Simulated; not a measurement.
# Cl8Tl2PdHg2, a composed functional: a self-consistent calculation at fixed positions

Program: an electronic-structure code (development build), plane waves with its own PAW datasets. The cell is strained, with displaced atoms. It was generated, and needn't be a real material.

## Input

Lengths are in Å, energies in eV and positions fractional. Keys for the starting density, mixing and convergence are left out.

```yaml
crystal:
  lattice:
    - [5.892841, 3.487331, 0.108941]
    - [5.813917, -3.354094, 0.079099]
    - [3.173101, -0.002971, -9.418462]
  atoms:
    - { symbol: Cl, position: [0.924225, 0.918168, 0.69604] }
    - { symbol: Cl, position: [0.052474, 0.102667, 0.305165] }
    - { symbol: Tl, position: [0.388759, 0.409951, 0.824772] }
    - { symbol: Tl, position: [0.616993, 0.592126, 0.144656] }
    - { symbol: Pd, position: [0.977147, 0.045244, 0.981918] }
    - { symbol: Cl, position: [0.329594, 0.378993, 0.498619] }
    - { symbol: Cl, position: [0.637003, 0.656557, 0.536962] }
    - { symbol: Hg, position: [0.135115, 0.149271, 0.593345] }
    - { symbol: Hg, position: [0.866443, 0.914508, 0.399351] }
    - { symbol: Cl, position: [0.887938, 0.425893, 0.871019] }
    - { symbol: Cl, position: [0.609405, 0.097447, 0.122182] }
    - { symbol: Cl, position: [0.121337, 0.609784, 0.112782] }
    - { symbol: Cl, position: [0.400825, 0.853472, 0.894199] }
kpoints:
  mp_grid: { grid: [3, 3, 2], shift: [0.0, 0.0, 0.0] }
magnetization:
  spin_polarized: false
scf:
  occupations: { method: fermi_dirac }
  lower_state_search: "off"
hamiltonian:
  pseudopotentials: { kind: paw }
  xc: { exchange: { rpbe: 0.68, pbe: 0.32 }, correlation: pbe }
basis:
  ecutwfc: 420
```

## Result

- Free energy: -66197.7604 eV per cell, -5092.1354 eV per atom (its zero depends on the PAW datasets)
- Energy extrapolated to zero smearing: -66197.7529 eV per cell
- Valence electrons: 140
- k-points at the start of the run: 10
- Spin: not polarised

Electrons near each atom are the smooth valence density's integral over a sphere (radii in Å: Cl 1.28, Tl 1.40, Pd 1.40, Hg 1.40). The spheres may overlap, only waves up to 11 Å⁻¹ are summed, and the values aren't ionic charges.

| Atom | Electrons |
|---|---|
| Cl 1 | 6.14 |
| Cl 2 | 6.40 |
| Tl 3 | 11.10 |
| Tl 4 | 11.13 |
| Pd 5 | 17.05 |
| Cl 6 | 6.18 |
| Cl 7 | 6.10 |
| Hg 8 | 18.43 |
| Hg 9 | 18.60 |
| Cl 10 | 6.21 |
| Cl 11 | 6.16 |
| Cl 12 | 6.13 |
| Cl 13 | 6.16 |

Long-wave Fourier components of the smooth valence density, as its integral over the cell times exp(-iG·r), in electrons:

| h k l | d, Å | Re | Im |
|---|---|---|---|
| 0 0 1 | 9.468 | 0.96 | 3.90 |
| 1 0 0 | 5.895 | 26.1 | 2.62 |
| 0 1 0 | 5.768 | 23.1 | -6.69 |
| 1 1 1 | 5.608 | 26.2 | -5.55 |
| 1 1 0 | 5.576 | 19.6 | -1.98 |
| 1 0 1 | 5.390 | 10.4 | 3.67 |
| 0 1 1 | 5.330 | 3.45 | -1.72 |
| 0 0 2 | 4.734 | 21.3 | -0.18 |
| 1 0 -1 | 4.691 | -27.4 | 3.87 |
| 0 1 -1 | 4.602 | -24.5 | 6.65 |
| 1 1 2 | 4.314 | -17.1 | 3.73 |
| 1 1 -1 | 4.270 | 5.80 | -1.12 |
| 1 0 2 | 4.004 | 5.59 | 6.19 |
| 0 1 2 | 3.995 | 9.77 | 4.98 |

This state isn't known to be the ground state.
